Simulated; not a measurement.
# Pd4Nb2In2, r2SCAN: a self-consistent calculation at fixed positions

Program: an electronic-structure code (development build), plane waves with its own PAW datasets. The cell is a known structure type with other elements put in, then strained and with its atoms displaced. It was generated, and needn't be a real material.

## Input

Lengths are in Å, energies in eV and positions fractional. Keys for the starting density, mixing and convergence are left out.

```yaml
crystal:
  lattice:
    - [2.209608, 3.800997, -0.030942]
    - [-2.168141, 3.777055, -0.006809]
    - [-0.047969, -0.043323, 8.811212]
  atoms:
    - { symbol: Pd, position: [0.344525, 0.340535, 0.575813] }
    - { symbol: Pd, position: [0.671939, 0.660616, 0.071653] }
    - { symbol: Pd, position: [0.328376, 0.32489, 0.92758] }
    - { symbol: Pd, position: [0.66324, 0.673099, 0.414055] }
    - { symbol: Nb, position: [0.318433, 0.329076, 0.249947] }
    - { symbol: Nb, position: [0.65604, 0.668736, 0.751863] }
    - { symbol: In, position: [0.007251, 0.992169, 0.000214] }
    - { symbol: In, position: [0.997737, 0.003729, 0.497532] }
kpoints:
  mp_grid: { grid: [5, 5, 2], shift: [0.5, 0.5, 0.5] }
magnetization:
  spin_polarized: false
scf:
  occupations: { method: methfessel_paxton, width: 0.0124 }
  lower_state_search: "off"
hamiltonian:
  pseudopotentials: { kind: paw }
  xc: r2scan
basis:
  ecutwfc: 500
```

## Result

- Free energy: -48294.9880 eV per cell, -6036.8735 eV per atom (its zero depends on the PAW datasets)
- Energy extrapolated to zero smearing: -48294.9880 eV per cell
- Valence electrons: 124
- k-points at the start of the run: 25
- Spin: not polarised

Electrons near each atom are the smooth valence density's integral over a sphere (radii in Å: Pd 1.40, Nb 1.40, In 1.40). The spheres may overlap, only waves up to 11 Å⁻¹ are summed, and the values aren't ionic charges.

| Atom | Electrons |
|---|---|
| Pd 1 | 17.49 |
| Pd 2 | 17.55 |
| Pd 3 | 17.54 |
| Pd 4 | 17.49 |
| Nb 5 | 10.97 |
| Nb 6 | 10.94 |
| In 7 | 11.81 |
| In 8 | 11.77 |

Long-wave Fourier components of the smooth valence density, as its integral over the cell times exp(-iG·r), in electrons:

| h k l | d, Å | Re | Im |
|---|---|---|---|
| 0 0 1 | 8.810 | 1.03 | -1.08 |
| 0 0 2 | 4.405 | 34.5 | 1.56 |
| 1 0 0 | 3.808 | -17.7 | -0.57 |
| 1 1 0 | 3.789 | -17.7 | -0.62 |
| 0 1 0 | 3.773 | -17.1 | 0.15 |
| 1 0 -1 | 3.514 | -6.02 | 0.80 |
| 1 1 -1 | 3.493 | 5.48 | -3.26 |
| 1 0 1 | 3.478 | 8.32 | -1.51 |
| 0 1 1 | 3.474 | 7.03 | 0.14 |
| 1 1 1 | 3.468 | -9.84 | 0.04 |
| 0 1 -1 | 3.462 | -7.39 | -0.02 |
| 0 0 3 | 2.937 | 3.59 | -0.43 |
| 1 0 -2 | 2.902 | 8.48 | -0.58 |
| 1 1 -2 | 2.886 | 6.41 | 3.66 |

This state isn't known to be the ground state.
